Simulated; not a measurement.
# Pt4Ga12, a composed functional: a self-consistent calculation at fixed positions

Program: an electronic-structure code (development build), plane waves with its own PAW datasets. The cell is a known structure type with other elements put in, at an estimated volume. It was generated, and needn't be a real material.

## Input

Lengths are in Å, energies in eV and positions fractional. Keys for the starting density, mixing and convergence are left out.

```yaml
crystal:
  lattice:
    - [6.427946, 0.0, 0.0]
    - [0.0, 6.427946, 0.0]
    - [0.0, 0.0, 6.427946]
  atoms:
    - { symbol: Pt, position: [0.353, 0.147, 0.25] }
    - { symbol: Pt, position: [0.147, 0.647, 0.75] }
    - { symbol: Pt, position: [0.647, 0.853, 0.25] }
    - { symbol: Pt, position: [0.853, 0.353, 0.75] }
    - { symbol: Ga, position: [0.0, 0.0, 0.25] }
    - { symbol: Ga, position: [0.0, 0.0, 0.75] }
    - { symbol: Ga, position: [0.5, 0.5, 0.75] }
    - { symbol: Ga, position: [0.5, 0.5, 0.25] }
    - { symbol: Ga, position: [0.153, 0.347, 0.0] }
    - { symbol: Ga, position: [0.347, 0.847, 0.0] }
    - { symbol: Ga, position: [0.847, 0.653, 0.0] }
    - { symbol: Ga, position: [0.653, 0.153, 0.0] }
    - { symbol: Ga, position: [0.347, 0.847, 0.5] }
    - { symbol: Ga, position: [0.153, 0.347, 0.5] }
    - { symbol: Ga, position: [0.653, 0.153, 0.5] }
    - { symbol: Ga, position: [0.847, 0.653, 0.5] }
kpoints:
  mp_grid: { grid: [3, 3, 3], shift: [0.5, 0.5, 0.5] }
magnetization:
  spin_polarized: false
scf:
  occupations: { method: methfessel_paxton, width: 0.2022 }
  lower_state_search: "off"
hamiltonian:
  pseudopotentials: { kind: paw }
  xc: { exchange: r2scan, correlation: pbe }
basis:
  ecutwfc: 500
```

## Result

- Free energy: -95617.1168 eV per cell, -5976.0698 eV per atom (its zero depends on the PAW datasets)
- Energy extrapolated to zero smearing: -95617.1191 eV per cell
- Valence electrons: 228
- k-points at the start of the run: 6
- Spin: not polarised

Electrons near each atom are the smooth valence density's integral over a sphere (radii in Å: Pt 1.40, Ga 1.40). The spheres may overlap, only waves up to 11 Å⁻¹ are summed, and the values aren't ionic charges.

| Atom | Electrons |
|---|---|
| Pt 1 | 17.58 |
| Pt 2 | 17.58 |
| Pt 3 | 17.58 |
| Pt 4 | 17.58 |
| Ga 5 | 12.18 |
| Ga 6 | 12.18 |
| Ga 7 | 12.18 |
| Ga 8 | 12.18 |
| Ga 9 | 12.23 |
| Ga 10 | 12.23 |
| Ga 11 | 12.23 |
| Ga 12 | 12.23 |
| Ga 13 | 12.23 |
| Ga 14 | 12.23 |
| Ga 15 | 12.23 |
| Ga 16 | 12.23 |

Long-wave Fourier components of the smooth valence density, as its integral over the cell times exp(-iG·r), in electrons:

| h k l | d, Å | Re | Im |
|---|---|---|---|
| 0 1 1 | 4.545 | 0.00 | -34.4 |
| 0 1 -1 | 4.545 | 0.00 | 34.4 |
| 1 0 1 | 4.545 | 0.00 | 34.4 |
| 1 0 -1 | 4.545 | 0.00 | -34.4 |
| 1 1 0 | 4.545 | -5.81 | 0.00 |
| 1 -1 0 | 4.545 | -5.81 | 0.00 |
| 1 1 1 | 3.711 | 0.00 | 32.7 |
| 1 1 -1 | 3.711 | 0.00 | -32.7 |
| 1 -1 1 | 3.711 | 0.00 | -32.7 |
| 1 -1 -1 | 3.711 | 0.00 | 32.7 |
| 0 0 2 | 3.214 | -8.68 | 0.00 |
| 0 2 0 | 3.214 | -1.05 | 0.00 |
| 2 0 0 | 3.214 | -1.05 | 0.00 |
| 1 2 0 | 2.875 | 22.2 | 0.00 |

This state isn't known to be the ground state.
